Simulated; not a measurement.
# Bi2Cl4Cu2Ir2, PBE0: a self-consistent calculation at fixed positions

Program: an electronic-structure code (development build), plane waves with its own PAW datasets. The cell is a known structure type with other elements put in, at an estimated volume. It was generated, and needn't be a real material.

## Input

Lengths are in Å, energies in eV and positions fractional. Keys for the starting density, mixing and convergence are left out.

```yaml
crystal:
  lattice:
    - [3.885349, 0.0, 0.0]
    - [1.942675, -6.258261, 0.0]
    - [0.0, 0.0, -8.41581]
  atoms:
    - { symbol: Bi, position: [0.2997, 0.4006, 0.75] }
    - { symbol: Bi, position: [0.7003, 0.5994, 0.25] }
    - { symbol: Cl, position: [0.35239, 0.29522, 0.43825] }
    - { symbol: Cl, position: [0.64761, 0.70478, 0.93825] }
    - { symbol: Cl, position: [0.64761, 0.70478, 0.56175] }
    - { symbol: Cl, position: [0.35239, 0.29522, 0.06175] }
    - { symbol: Cu, position: [0.0, 0.0, 0.5] }
    - { symbol: Cu, position: [0.0, 0.0, 0.0] }
    - { symbol: Ir, position: [0.93727, 0.12546, 0.75] }
    - { symbol: Ir, position: [0.06273, 0.87454, 0.25] }
kpoints:
  mp_grid: { grid: [3, 2, 1], shift: [0, 0, 0] }
magnetization:
  spin_polarized: false
scf:
  occupations: { method: gaussian, width: 0.1026 }
hamiltonian:
  pseudopotentials: { kind: paw }
  xc: pbe0
basis:
  ecutwfc: 420
```

## Result

The hybrid ran on the mesh above. Its free energy and density were then corrected to a 5×3×2 mesh, by adding the change that a PBE run showed between the two meshes.

- Free energy: -66228.9227 eV per cell, -6622.8923 eV per atom (its zero depends on the PAW datasets)
- Valence electrons: 130
- k-points at the start of the run: 4
- Spin: not polarised

Electrons near each atom are the smooth valence density's integral over a sphere (radii in Å: Bi 1.40, Cl 1.28, Cu 1.40, Ir 1.40). The spheres may overlap, only waves up to 11 Å⁻¹ are summed, and the values aren't ionic charges.

| Atom | Electrons |
|---|---|
| Bi 1 | 12.88 |
| Bi 2 | 12.88 |
| Cl 3 | 6.20 |
| Cl 4 | 6.20 |
| Cl 5 | 6.20 |
| Cl 6 | 6.20 |
| Cu 7 | 18.76 |
| Cu 8 | 18.76 |
| Ir 9 | 16.25 |
| Ir 10 | 16.25 |

Long-wave Fourier components of the smooth valence density, as its integral over the cell times exp(-iG·r), in electrons:

| h k l | d, Å | Re | Im |
|---|---|---|---|
| 0 1 0 | 6.258 | 29.3 | 0.00 |
| 0 1 1 | 5.022 | 25.4 | 0.00 |
| 0 1 -1 | 5.022 | -25.4 | 0.00 |
| 0 0 2 | 4.208 | 0.09 | 0.00 |
| 1 0 0 | 3.711 | 37.0 | 0.00 |
| 1 1 0 | 3.711 | 37.0 | 0.00 |
| 0 1 2 | 3.492 | 26.3 | 0.00 |
| 0 1 -2 | 3.492 | 26.3 | 0.00 |
| 1 0 1 | 3.395 | 3.20 | 0.00 |
| 1 0 -1 | 3.395 | -3.20 | 0.00 |
| 1 1 1 | 3.395 | -3.19 | 0.00 |
| 1 1 -1 | 3.395 | 3.19 | 0.00 |
| 0 2 0 | 3.129 | 21.9 | 0.00 |
| 0 2 1 | 2.933 | 8.02 | 0.00 |

This state isn't known to be the ground state.
